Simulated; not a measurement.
# F2S2Ho2, PBE: a self-consistent calculation at fixed positions

Program: an electronic-structure code (development build), plane waves with its own PAW datasets. The cell is strained, with displaced atoms. It was generated, and needn't be a real material.

## Input

Lengths are in Å, energies in eV and positions fractional. Keys for the starting density, mixing and convergence are left out.

```yaml
crystal:
  lattice:
    - [3.885773, -0.024866, -0.00334]
    - [-0.024866, 3.89546, 0.019757]
    - [-0.006051, 0.035786, 6.985638]
  atoms:
    - { symbol: F, position: [0.749178, 0.248167, 0.99604] }
    - { symbol: F, position: [0.248413, 0.747821, 0.001757] }
    - { symbol: S, position: [0.259146, 0.244841, 0.652668] }
    - { symbol: S, position: [0.759074, 0.740952, 0.356877] }
    - { symbol: Ho, position: [0.261239, 0.247323, 0.2345] }
    - { symbol: Ho, position: [0.742655, 0.74476, 0.772772] }
kpoints:
  mp_grid: { grid: [5, 5, 3], shift: [0.5, 0.5, 0.5] }
magnetization:
  spin_polarized: false
scf:
  occupations: { method: fermi_dirac }
  lower_state_search: "off"
hamiltonian:
  pseudopotentials: { kind: paw }
  xc: pbe
basis:
  ecutwfc: 420
```

## Result

- Free energy: -26065.2584 eV per cell, -4344.2097 eV per atom (its zero depends on the PAW datasets)
- Energy extrapolated to zero smearing: -26064.5523 eV per cell
- Valence electrons: 68
- k-points at the start of the run: 38
- Spin: not polarised

Electrons near each atom are the smooth valence density's integral over a sphere (radii in Å: F 0.96, S 1.32, Ho 1.40). The spheres may overlap, only waves up to 11 Å⁻¹ are summed, and the values aren't ionic charges.

| Atom | Electrons |
|---|---|
| F 1 | 6.70 |
| F 2 | 6.70 |
| S 3 | 5.30 |
| S 4 | 5.30 |
| Ho 5 | 18.75 |
| Ho 6 | 18.77 |

Long-wave Fourier components of the smooth valence density, as its integral over the cell times exp(-iG·r), in electrons:

| h k l | d, Å | Re | Im |
|---|---|---|---|
| 0 0 1 | 6.985 | 11.7 | 0.18 |
| 0 1 0 | 3.895 | -0.36 | -0.01 |
| 1 0 0 | 3.885 | -1.81 | 0.02 |
| 0 0 2 | 3.493 | -18.9 | 1.59 |
| 0 1 1 | 3.417 | -23.6 | 0.03 |
| 1 0 -1 | 3.398 | 23.8 | 0.45 |
| 1 0 1 | 3.393 | -24.1 | 0.56 |
| 0 1 -1 | 3.387 | 23.5 | 0.99 |
| 1 -1 0 | 2.769 | 19.5 | -1.36 |
| 1 1 0 | 2.733 | -19.2 | -0.05 |
| 0 1 2 | 2.614 | -9.04 | 0.18 |
| 1 0 -2 | 2.600 | 11.3 | 0.24 |
| 1 0 2 | 2.595 | -8.42 | 0.69 |
| 0 1 -2 | 2.587 | 9.26 | 0.81 |

This state isn't known to be the ground state.
